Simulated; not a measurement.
# K2Li2S2O8, PBE: a self-consistent calculation at fixed positions

Program: an electronic-structure code (development build), plane waves with its own PAW datasets. The cell is a slab in vacuum. It was generated, and needn't be a real material.

## Input

Lengths are in Å, energies in eV and positions fractional. Keys for the starting density, mixing and convergence are left out.

```yaml
crystal:
  lattice:
    - [10.042659, 0.0, 0.0]
    - [1.363465, -5.021793, 0.0]
    - [0.0, 0.0, 21.9295963]
  atoms:
    - { symbol: K, position: [0.975718, 0.96685, 0.4261359] }
    - { symbol: K, position: [0.36608, 0.787162, 0.51379079] }
    - { symbol: Li, position: [0.300707, 0.297235, 0.42121001] }
    - { symbol: Li, position: [0.755828, 0.572255, 0.44995904] }
    - { symbol: S, position: [0.599268, 0.159701, 0.49439879] }
    - { symbol: S, position: [0.070097, 0.42965, 0.52544945] }
    - { symbol: O, position: [0.473648, 0.218711, 0.45950976] }
    - { symbol: O, position: [0.93967, 0.47709, 0.49344372] }
    - { symbol: O, position: [0.586114, 0.05178, 0.55042953] }
    - { symbol: O, position: [0.054625, 0.583042, 0.57878999] }
    - { symbol: O, position: [0.651589, 0.393614, 0.499757] }
    - { symbol: O, position: [0.179869, 0.471656, 0.48598925] }
    - { symbol: O, position: [0.705709, 0.961992, 0.45758912] }
    - { symbol: O, position: [0.110114, 0.154386, 0.5383899] }
kpoints:
  mp_grid: { grid: [2, 4, 1], shift: [0.0, 0.5, 0.0] }
magnetization:
  spin_polarized: false
scf:
  occupations: { method: fermi_dirac }
hamiltonian:
  pseudopotentials: { kind: paw }
  xc: pbe
basis:
  ecutwfc: 420
```

## Result

- Free energy: -9829.0276 eV per cell, -702.0734 eV per atom (its zero depends on the PAW datasets)
- Energy extrapolated to zero smearing: -9828.9987 eV per cell
- Valence electrons: 84
- k-points at the start of the run: 4
- Spin: not polarised

Electrons near each atom are the smooth valence density's integral over a sphere (radii in Å: K 1.40, Li 1.40, S 1.32, O 0.95). The spheres may overlap, only waves up to 11 Å⁻¹ are summed, and the values aren't ionic charges.

| Atom | Electrons |
|---|---|
| K 1 | 7.79 |
| K 2 | 7.80 |
| Li 3 | 3.04 |
| Li 4 | 3.17 |
| S 5 | 11.00 |
| S 6 | 11.22 |
| O 7 | 6.03 |
| O 8 | 6.00 |
| O 9 | 6.07 |
| O 10 | 6.00 |
| O 11 | 5.99 |
| O 12 | 5.99 |
| O 13 | 5.93 |
| O 14 | 6.03 |

Long-wave Fourier components of the smooth valence density, as its integral over the cell times exp(-iG·r), in electrons:

| h k l | d, Å | Re | Im |
|---|---|---|---|
| 0 0 1 | 21.930 | -80.1 | -1.99 |
| 0 0 2 | 10.965 | 69.3 | 3.56 |
| 1 0 0 | 9.692 | 4.64 | 0.01 |
| 1 0 1 | 8.865 | -0.49 | 0.88 |
| 1 0 -1 | 8.865 | -6.51 | -1.13 |
| 0 0 3 | 7.310 | -54.0 | -4.45 |
| 1 0 2 | 7.262 | -5.13 | -1.53 |
| 1 0 -2 | 7.262 | 6.11 | 2.32 |
| 1 0 3 | 5.836 | 10.9 | 2.02 |
| 1 0 -3 | 5.836 | -4.18 | -3.29 |
| 0 0 4 | 5.482 | 37.3 | 4.62 |
| 1 1 0 | 5.029 | -11.5 | 13.4 |
| 0 1 0 | 5.022 | -0.97 | -11.0 |
| 1 1 1 | 4.902 | 13.6 | -15.3 |

This state isn't known to be the ground state.
